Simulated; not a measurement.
# RuAgK2F6, LDA +U: a self-consistent calculation at fixed positions

Program: an electronic-structure code (development build), plane waves with its own PAW datasets. The cell is a known structure type with other elements put in, at an estimated volume. It was generated, and needn't be a real material.

## Input

Lengths are in Å, energies in eV and positions fractional. Keys for the starting density, mixing and convergence are left out.

```yaml
crystal:
  lattice:
    - [0.0, 4.3336662, 4.3336662]
    - [4.3336662, 0.0, 4.3336662]
    - [4.3336662, 4.3336662, 0.0]
  atoms:
    - { symbol: Ru, position: [0.0, 0.0, 0.0], spin: 5.0 }
    - { symbol: Ag, position: [0.5, 0.5, 0.5] }
    - { symbol: K, position: [0.25, 0.25, 0.25] }
    - { symbol: K, position: [0.75, 0.75, 0.75] }
    - { symbol: F, position: [0.768825504, 0.231174496, 0.231174496] }
    - { symbol: F, position: [0.231174496, 0.768825504, 0.768825504] }
    - { symbol: F, position: [0.231174496, 0.768825504, 0.231174496] }
    - { symbol: F, position: [0.768825504, 0.231174496, 0.768825504] }
    - { symbol: F, position: [0.231174496, 0.231174496, 0.768825504] }
    - { symbol: F, position: [0.768825504, 0.768825504, 0.231174496] }
kpoints:
  mp_grid: { grid: [4, 4, 4], shift: [0.0, 0.0, 0.0] }
magnetization:
  spin_polarized: true
scf:
  occupations: { method: gaussian, width: 0.0136 }
hamiltonian:
  pseudopotentials: { kind: paw }
  xc: lda
  hubbard:
    projectors: all-electron-ortho-atomic
    sites: [{ species: Ru, l: d, u_eff: 3.69 }]
basis:
  ecutwfc: 420
```

## Result

- Free energy: -20971.8451 eV per cell, -2097.1845 eV per atom (its zero depends on the PAW datasets)
- Energy extrapolated to zero smearing: -20971.8451 eV per cell
- Valence electrons: 95
- k-points at the start of the run: 36 (the crystal's symmetry wasn't imposed)
- Spin: collinear
- Total spin moment of the cell: about 1.0 μB

Electrons near each atom are the smooth valence density's integral over a sphere (radii in Å: Ru 1.40, Ag 1.40, K 1.40, F 0.96). The spheres may overlap, only waves up to 11 Å⁻¹ are summed, and the values aren't ionic charges. The spin moments are the program's own, from other spheres that don't overlap.

| Atom | Electrons | Spin moment, μB |
|---|---|---|
| Ru 1 | 15.40 | 0.65 |
| Ag 2 | 17.90 | 0.00 |
| K 3 | 7.77 | 0.00 |
| K 4 | 7.77 | 0.00 |
| F 5 | 6.68 | 0.01 |
| F 6 | 6.68 | 0.01 |
| F 7 | 6.68 | 0.01 |
| F 8 | 6.68 | 0.01 |
| F 9 | 6.68 | 0.01 |
| F 10 | 6.68 | 0.01 |

Eigenvalues of the Hubbard occupation matrices (spin up; spin down):

- Ru 1 4d: 0.31 0.31 0.99 0.99 0.99; 0.15 0.28 0.28 0.99 0.99

Long-wave Fourier components of the smooth valence density, as its integral over the cell times exp(-iG·r), in electrons:

| h k l | d, Å | Re | Im |
|---|---|---|---|
| 0 0 1 | 5.004 | 1.35 | 0.00 |
| 0 1 0 | 5.004 | 1.31 | 0.00 |
| 1 0 0 | 5.004 | 1.31 | 0.00 |
| 1 1 1 | 5.004 | 1.31 | 0.00 |
| 0 1 1 | 4.334 | 27.4 | 0.00 |
| 1 0 1 | 4.334 | 27.4 | 0.00 |
| 1 1 0 | 4.334 | 27.4 | 0.00 |
| 0 1 -1 | 3.064 | 22.3 | 0.00 |
| 1 0 -1 | 3.064 | 22.3 | 0.00 |
| 1 1 2 | 3.064 | 22.3 | 0.00 |
| 1 2 1 | 3.064 | 22.2 | 0.00 |
| 1 -1 0 | 3.064 | 22.2 | 0.00 |
| 2 1 1 | 3.064 | 22.2 | 0.00 |
| 0 1 2 | 2.613 | -4.14 | 0.00 |

This state isn't known to be the ground state.
